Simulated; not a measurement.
# InFe2O6, r2SCAN: a self-consistent calculation at fixed positions

Program: an electronic-structure code (development build), plane waves with its own PAW datasets. The cell is a crystal's, with a point defect. It was generated, and needn't be a real material.

## Input

Lengths are in Å, energies in eV and positions fractional. Keys for the starting density, mixing and convergence are left out.

```yaml
crystal:
  lattice:
    - [3.32459, -0.022056, -0.069869]
    - [-1.681396, 2.825438, 0.010939]
    - [-0.255683, -0.101396, 11.946375]
  atoms:
    - { symbol: In, position: [0.017358, 0.986517, 0.501975] }
    - { symbol: Fe, position: [0.666403, 0.33448, 0.256767] }
    - { symbol: Fe, position: [0.323237, 0.675073, 0.751336] }
    - { symbol: O, position: [0.668871, 0.357947, 0.083403] }
    - { symbol: O, position: [0.357802, 0.678998, 0.587522] }
    - { symbol: O, position: [0.656454, 0.330779, 0.415222] }
    - { symbol: O, position: [0.341001, 0.675508, 0.922137] }
    - { symbol: O, position: [0.010921, 0.001868, 0.249721] }
    - { symbol: O, position: [0.006947, 0.998312, 0.748624] }
kpoints:
  mp_grid: { grid: [6, 6, 2], shift: [0.0, 0.0, 0.5] }
magnetization:
  spin_polarized: false
scf:
  occupations: { method: fermi_dirac }
  lower_state_search: "off"
hamiltonian:
  pseudopotentials: { kind: paw }
  xc: r2scan
total_charge: 1
basis:
  ecutwfc: 500
```

## Result

- Free energy: -17989.0209 eV per cell, -1998.7801 eV per atom (its zero depends on the PAW datasets)
- Energy extrapolated to zero smearing: -17988.7682 eV per cell
- Valence electrons: 80
- k-points at the start of the run: 36
- Spin: not polarised

Electrons near each atom are the smooth valence density's integral over a sphere (radii in Å: In 1.40, Fe 1.40, O 0.95). The spheres may overlap, only waves up to 11 Å⁻¹ are summed, and the values aren't ionic charges.

| Atom | Electrons |
|---|---|
| In 1 | 11.62 |
| Fe 2 | 16.22 |
| Fe 3 | 16.14 |
| O 4 | 5.10 |
| O 5 | 5.71 |
| O 6 | 5.73 |
| O 7 | 5.11 |
| O 8 | 5.61 |
| O 9 | 5.62 |

Long-wave Fourier components of the smooth valence density, as its integral over the cell times exp(-iG·r), in electrons:

| h k l | d, Å | Re | Im |
|---|---|---|---|
| 0 0 1 | 11.937 | -12.7 | 0.08 |
| 0 0 2 | 5.968 | -17.5 | 0.75 |
| 0 0 3 | 3.979 | -6.63 | 0.21 |
| 0 0 4 | 2.984 | 29.5 | -2.02 |
| 1 -1 0 | 2.878 | -3.71 | -2.85 |
| 1 0 0 | 2.844 | -3.90 | -1.24 |
| 1 -1 -1 | 2.816 | 19.0 | 2.90 |
| 0 1 0 | 2.814 | -3.12 | 1.48 |
| 1 0 -1 | 2.795 | -32.0 | -0.36 |
| 1 -1 1 | 2.781 | -32.0 | 0.41 |
| 0 1 -1 | 2.750 | 18.8 | -0.88 |
| 1 0 1 | 2.738 | 19.5 | 0.59 |
| 0 1 1 | 2.728 | -33.0 | 1.41 |
| 1 -1 -2 | 2.622 | 5.07 | 1.04 |

This state isn't known to be the ground state.
